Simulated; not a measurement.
# O6NbLaBa2, a composed functional: a self-consistent calculation at fixed positions

Program: an electronic-structure code (development build), plane waves with its own PAW datasets. The cell is strained, with displaced atoms. It was generated, and needn't be a real material.

## Input

Lengths are in Å, energies in eV and positions fractional. Keys for the starting density, mixing and convergence are left out.

```yaml
crystal:
  lattice:
    - [3.021707, 3.026308, 4.340911]
    - [3.120435, -3.144027, 4.354347]
    - [3.078899, 3.044438, -4.357536]
  atoms:
    - { symbol: O, position: [0.302418, 0.535833, 0.275166] }
    - { symbol: O, position: [0.720035, 0.429361, 0.683382] }
    - { symbol: Nb, position: [0.477285, 0.476648, 0.981967] }
    - { symbol: La, position: [0.017577, 0.456629, 0.490348] }
    - { symbol: Ba, position: [0.750678, 0.983068, 0.226603] }
    - { symbol: Ba, position: [0.300161, 0.00057, 0.746158] }
    - { symbol: O, position: [0.251981, 0.957511, 0.195708] }
    - { symbol: O, position: [0.194324, 0.578467, 0.816736] }
    - { symbol: O, position: [0.703905, 0.019195, 0.792299] }
    - { symbol: O, position: [0.797818, 0.444118, 0.212983] }
kpoints:
  mp_grid: { grid: [4, 4, 4], shift: [0.5, 0.5, 0.0] }
magnetization:
  spin_polarized: false
scf:
  occupations: { method: fermi_dirac }
  lower_state_search: "off"
hamiltonian:
  pseudopotentials: { kind: paw }
  xc: { exchange: r2scan, correlation: pbe }
basis:
  ecutwfc: 500
```

## Result

- Free energy: -26181.3610 eV per cell, -2618.1361 eV per atom (its zero depends on the PAW datasets)
- Energy extrapolated to zero smearing: -26181.3610 eV per cell
- Valence electrons: 80
- k-points at the start of the run: 32
- Spin: not polarised

Electrons near each atom are the smooth valence density's integral over a sphere (radii in Å: O 0.95, Nb 1.40, La 1.40, Ba 1.40). The spheres may overlap, only waves up to 11 Å⁻¹ are summed, and the values aren't ionic charges.

| Atom | Electrons |
|---|---|
| O 1 | 5.76 |
| O 2 | 5.70 |
| Nb 3 | 11.61 |
| La 4 | 8.54 |
| Ba 5 | 7.35 |
| Ba 6 | 7.36 |
| O 7 | 5.72 |
| O 8 | 5.78 |
| O 9 | 5.72 |
| O 10 | 5.68 |

Long-wave Fourier components of the smooth valence density, as its integral over the cell times exp(-iG·r), in electrons:

| h k l | d, Å | Re | Im |
|---|---|---|---|
| 0 0 1 | 5.064 | 6.87 | 0.04 |
| 0 1 -1 | 5.042 | -0.60 | 1.30 |
| 1 1 0 | 5.030 | 7.24 | 1.99 |
| 1 0 0 | 5.021 | -5.18 | -1.67 |
| 0 1 0 | 4.443 | -13.3 | -2.19 |
| 1 1 -1 | 4.349 | 14.9 | 7.62 |
| 1 0 1 | 4.303 | -13.0 | -5.95 |
| 1 0 -1 | 3.111 | -7.95 | 0.40 |
| 1 2 -1 | 3.105 | -10.1 | -0.07 |
| 1 1 1 | 3.098 | 6.20 | 3.53 |
| 1 -1 1 | 3.084 | 9.06 | -2.93 |
| 0 1 -2 | 3.071 | -8.58 | 0.41 |
| 2 1 0 | 3.047 | -10.1 | -4.86 |
| 0 1 1 | 2.673 | 1.36 | 2.17 |

This state isn't known to be the ground state.
